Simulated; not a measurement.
# Li2U2N4, PBE: a self-consistent calculation at fixed positions

Program: an electronic-structure code (development build), plane waves with its own PAW datasets. The cell matches entry 1532606 of the Crystallography Open Database, at 1.047 times its volume per atom.

## Input

Lengths are in Å, energies in eV and positions fractional. Keys for the starting density, mixing and convergence are left out.

```yaml
crystal:
  lattice:
    - [0.0, 4.458299, 0.0]
    - [4.458299, 0.0, 0.0]
    - [2.229149, 2.229149, -5.606812]
  atoms:
    - { symbol: Li, position: [0.625, 0.375, 0.25] }
    - { symbol: Li, position: [0.375, 0.625, 0.75] }
    - { symbol: U, position: [0.875, 0.125, 0.75] }
    - { symbol: U, position: [0.125, 0.875, 0.25] }
    - { symbol: "N", position: [0.33425, 0.08425, 0.8315] }
    - { symbol: "N", position: [0.08425, 0.33425, 0.3315] }
    - { symbol: "N", position: [0.66575, 0.91575, 0.1685] }
    - { symbol: "N", position: [0.91575, 0.66575, 0.6685] }
kpoints:
  mp_grid: { grid: [4, 4, 3], shift: [0.0, 0.0, 0.0] }
magnetization:
  spin_polarized: false
scf:
  occupations: { method: fermi_dirac }
  lower_state_search: "off"
hamiltonian:
  pseudopotentials: { kind: paw }
  xc: pbe
basis:
  ecutwfc: 420
```

## Result

- Free energy: -30135.8297 eV per cell, -3766.9787 eV per atom (its zero depends on the PAW datasets)
- Energy extrapolated to zero smearing: -30135.6387 eV per cell
- Valence electrons: 54
- k-points at the start of the run: 17
- Spin: not polarised

Electrons near each atom are the smooth valence density's integral over a sphere (radii in Å: Li 1.40, U 1.40, N 1.02). The spheres may overlap, only waves up to 11 Å⁻¹ are summed, and the values aren't ionic charges.

| Atom | Electrons |
|---|---|
| Li 1 | 2.87 |
| Li 2 | 2.87 |
| U 3 | 11.12 |
| U 4 | 11.12 |
| N 5 | 4.88 |
| N 6 | 4.88 |
| N 7 | 4.88 |
| N 8 | 4.88 |

Long-wave Fourier components of the smooth valence density, as the integral over the cell of the density times exp(-iG·r), in electrons:

| h k l | d, Å | Re | Im |
|---|---|---|---|
| 0 1 0 | 4.143 | 11.6 | 0.00 |
| 0 1 1 | 4.143 | 11.6 | 0.00 |
| 1 0 0 | 4.143 | 11.6 | 0.00 |
| 1 0 1 | 4.143 | -11.6 | 0.00 |
| 0 1 2 | 2.864 | 2.14 | 0.00 |
| 0 1 -1 | 2.864 | 2.14 | 0.00 |
| 1 0 2 | 2.864 | 2.14 | 0.00 |
| 1 0 -1 | 2.864 | -2.14 | 0.00 |
| 0 0 2 | 2.803 | -20.1 | 0.00 |
| 1 1 0 | 2.748 | 1.62 | 0.00 |
| 1 1 2 | 2.748 | -1.62 | 0.00 |
| 1 -1 1 | 2.748 | -1.62 | 0.00 |
| 1 -1 -1 | 2.748 | 1.62 | 0.00 |
| 0 2 1 | 2.229 | 18.8 | 0.00 |

This state isn't known to be the ground state.
